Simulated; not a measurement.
# Cu4O2Cl4, r2SCAN +U: a self-consistent calculation at fixed positions

Program: an electronic-structure code (development build), plane waves with its own PAW datasets. The cell is strained, with displaced atoms. It was generated, and needn't be a real material.

## Input

Lengths are in Å, energies in eV and positions fractional. Keys for the starting density, mixing and convergence are left out.

```yaml
crystal:
  lattice:
    - [-0.014895, 4.950681, 3.82674]
    - [0.012941, -4.948007, 3.823299]
    - [5.015947, -0.015394, -3.82629]
  atoms:
    - { symbol: Cu, position: [0.028696, 0.030921, 0.003533] }
    - { symbol: Cu, position: [0.479868, 0.97994, 0.46687] }
    - { symbol: Cu, position: [0.518152, 0.0291, 0.021652] }
    - { symbol: Cu, position: [0.463041, 0.481202, 0.432075] }
    - { symbol: O, position: [0.381074, 0.165111, 0.225871] }
    - { symbol: O, position: [0.640627, 0.89695, 0.807481] }
    - { symbol: Cl, position: [0.045669, 0.824503, 0.654345] }
    - { symbol: Cl, position: [0.646169, 0.445855, 0.862873] }
    - { symbol: Cl, position: [0.874416, 0.169024, 0.374912] }
    - { symbol: Cl, position: [0.295934, 0.575497, 0.142326] }
kpoints:
  mp_grid: { grid: [4, 4, 4], shift: [0.0, 0.5, 0.5] }
magnetization:
  spin_polarized: false
scf:
  occupations: { method: fermi_dirac, width: 0.0966 }
  lower_state_search: "off"
hamiltonian:
  pseudopotentials: { kind: paw }
  xc: r2scan
  hubbard:
    projectors: all-electron-ortho-atomic
    sites:
      - { species: Cu, l: d, u_eff: 3.67 }
      - { species: O, l: p, u_eff: 2.15 }
basis:
  ecutwfc: 500
```

## Result

- Free energy: -31990.7711 eV per cell, -3199.0771 eV per atom (its zero depends on the PAW datasets)
- Energy extrapolated to zero smearing: -31990.6567 eV per cell
- Valence electrons: 116
- k-points at the start of the run: 32
- Spin: not polarised

Electrons near each atom are the smooth valence density's integral over a sphere (radii in Å: Cu 1.40, O 0.95, Cl 1.28). The spheres may overlap, only waves up to 11 Å⁻¹ are summed, and the values aren't ionic charges.

| Atom | Electrons |
|---|---|
| Cu 1 | 18.80 |
| Cu 2 | 18.22 |
| Cu 3 | 19.06 |
| Cu 4 | 19.05 |
| O 5 | 5.80 |
| O 6 | 5.57 |
| Cl 7 | 6.20 |
| Cl 8 | 6.10 |
| Cl 9 | 6.19 |
| Cl 10 | 6.31 |

Eigenvalues of the Hubbard occupation matrices (for one spin):

- Cu 1 3d: 0.78 0.99 0.99 0.99 1.00
- Cu 2 3d: 0.88 0.99 0.99 1.00 1.00
- Cu 3 3d: 0.73 0.99 0.99 0.99 1.00
- Cu 4 3d: 0.80 0.98 0.99 0.99 1.00
- O 5 2p: 0.80 0.85 0.91
- O 6 2p: 0.76 0.84 0.92

Long-wave Fourier components of the smooth valence density, as its integral over the cell times exp(-iG·r), in electrons:

| h k l | d, Å | Re | Im |
|---|---|---|---|
| 1 0 -1 | 5.192 | 33.8 | -10.1 |
| 0 1 0 | 5.188 | 35.6 | -6.85 |
| 1 0 0 | 5.175 | -36.9 | -5.10 |
| 0 1 -1 | 5.174 | 36.9 | -7.36 |
| 0 0 1 | 5.015 | 4.48 | -12.9 |
| 1 -1 0 | 4.949 | 1.00 | 1.12 |
| 1 1 -1 | 3.825 | -4.72 | -1.10 |
| 1 -1 -1 | 3.533 | -1.73 | -2.48 |
| 1 -1 1 | 3.513 | 6.27 | -1.54 |
| 1 1 -2 | 3.042 | -4.41 | -12.4 |
| 1 1 0 | 3.041 | 1.78 | 4.90 |
| 2 0 -1 | 3.027 | -22.0 | -13.6 |
| 0 2 -1 | 3.026 | 20.7 | -8.68 |
| 1 0 -2 | 2.932 | -8.60 | 11.8 |

This state isn't known to be the ground state.
